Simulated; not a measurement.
# Ga, PBE: a self-consistent calculation at fixed positions

Program: an electronic-structure code (development build), plane waves with its own PAW datasets. The cell is a known structure type with other elements put in, then strained and with its atoms displaced. It was generated, and needn't be a real material.

## Input

Lengths are in Å, energies in eV and positions fractional. Keys for the starting density, mixing and convergence are left out.

```yaml
crystal:
  lattice:
    - [-1.998867, 2.014344, 2.008368]
    - [2.001232, -1.979315, 1.975704]
    - [2.047429, 2.027876, -1.973339]
  atoms:
    - { symbol: Ga, position: [0.967626, 0.922735, 0.94378] }
kpoints:
  mp_grid: { grid: [6, 6, 6], shift: [0.0, 0.0, 0.0] }
magnetization:
  spin_polarized: false
scf:
  occupations: { method: fermi_dirac }
  lower_state_search: "off"
hamiltonian:
  pseudopotentials: { kind: paw }
  xc: pbe
basis:
  ecutwfc: 420
```

## Result

- Free energy: -3782.5079 eV per cell, -3782.5079 eV per atom (its zero depends on the PAW datasets)
- Energy extrapolated to zero smearing: -3782.4946 eV per cell
- Valence electrons: 13
- k-points at the start of the run: 112
- Spin: not polarised

Electrons near each atom are the smooth valence density's integral over a sphere (radii in Å: Ga 1.40). The spheres may overlap, only waves up to 11 Å⁻¹ are summed, and the values aren't ionic charges.

| Atom | Electrons |
|---|---|
| Ga 1 | 11.45 |

Long-wave Fourier components of the smooth valence density, as its integral over the cell times exp(-iG·r), in electrons:

| h k l | d, Å | Re | Im |
|---|---|---|---|
| 0 0 1 | 2.895 | 8.29 | 3.06 |
| 1 0 0 | 2.862 | 8.60 | 1.77 |
| 0 1 0 | 2.841 | 7.73 | 4.07 |
| 1 0 -1 | 2.838 | 8.63 | -1.30 |
| 1 -1 0 | 2.826 | 8.36 | -2.42 |
| 0 1 -1 | 2.812 | 8.61 | 1.14 |
| 1 -1 -1 | 2.024 | 5.66 | -4.18 |
| 1 -1 1 | 2.020 | 7.01 | 0.50 |
| 1 1 -1 | 1.992 | 6.56 | 2.29 |
| 1 0 1 | 1.670 | 5.10 | 3.18 |
| 0 1 1 | 1.666 | 4.01 | 4.46 |
| 1 0 -2 | 1.655 | 5.22 | -2.87 |
| 1 1 0 | 1.651 | 4.59 | 3.78 |
| 0 1 -2 | 1.649 | 5.79 | -1.30 |

This state isn't known to be the ground state.
